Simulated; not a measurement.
# HgLa, a composed functional: a self-consistent calculation at fixed positions

Program: an electronic-structure code (development build), plane waves with its own PAW datasets. The cell is a known structure type with other elements put in, then strained and with its atoms displaced. It was generated, and needn't be a real material.

## Input

Lengths are in Å, energies in eV and positions fractional. Keys for the starting density, mixing and convergence are left out.

```yaml
crystal:
  lattice:
    - [3.748165, -0.078777, -0.173451]
    - [-0.078777, 3.855266, -0.066655]
    - [-0.173451, -0.066655, 3.952398]
  atoms:
    - { symbol: Hg, position: [0.050188, 0.961533, 0.937573] }
    - { symbol: La, position: [0.398617, 0.532346, 0.514248] }
kpoints:
  mp_grid: { grid: [5, 5, 5], shift: [0.5, 0.0, 0.0] }
magnetization:
  spin_polarized: false
scf:
  occupations: { method: methfessel_paxton, width: 0.0493 }
  lower_state_search: "off"
hamiltonian:
  pseudopotentials: { kind: paw }
  xc: { exchange: pbe, correlation: pbe }
basis:
  ecutwfc: 420
```

## Result

- Free energy: -20063.9239 eV per cell, -10031.9620 eV per atom (its zero depends on the PAW datasets)
- Energy extrapolated to zero smearing: -20063.9238 eV per cell
- Valence electrons: 31
- k-points at the start of the run: 63
- Spin: not polarised

Electrons near each atom are the smooth valence density's integral over a sphere (radii in Å: Hg 1.40, La 1.40). The spheres may overlap, only waves up to 11 Å⁻¹ are summed, and the values aren't ionic charges.

| Atom | Electrons |
|---|---|
| Hg 1 | 18.76 |
| La 2 | 8.30 |

Long-wave Fourier components of the smooth valence density, as its integral over the cell times exp(-iG·r), in electrons:

| h k l | d, Å | Re | Im |
|---|---|---|---|
| 0 0 1 | 3.938 | 8.08 | 6.30 |
| 0 1 0 | 3.851 | 8.87 | 4.74 |
| 1 0 0 | 3.734 | 9.51 | -7.81 |
| 1 0 -1 | 2.842 | 11.7 | -5.37 |
| 0 1 -1 | 2.806 | 15.1 | -2.14 |
| 1 -1 0 | 2.741 | 12.0 | -3.59 |
| 0 1 1 | 2.704 | 12.2 | 5.75 |
| 1 1 0 | 2.624 | 13.7 | 0.49 |
| 1 0 1 | 2.594 | 13.3 | 2.38 |
| 1 -1 -1 | 2.294 | 4.00 | -9.46 |
| 1 1 -1 | 2.280 | 6.31 | -5.30 |
| 1 -1 1 | 2.208 | 7.25 | -2.87 |
| 1 1 1 | 2.099 | 6.22 | 2.00 |
| 0 0 2 | 1.969 | 6.60 | 5.08 |

This state isn't known to be the ground state.
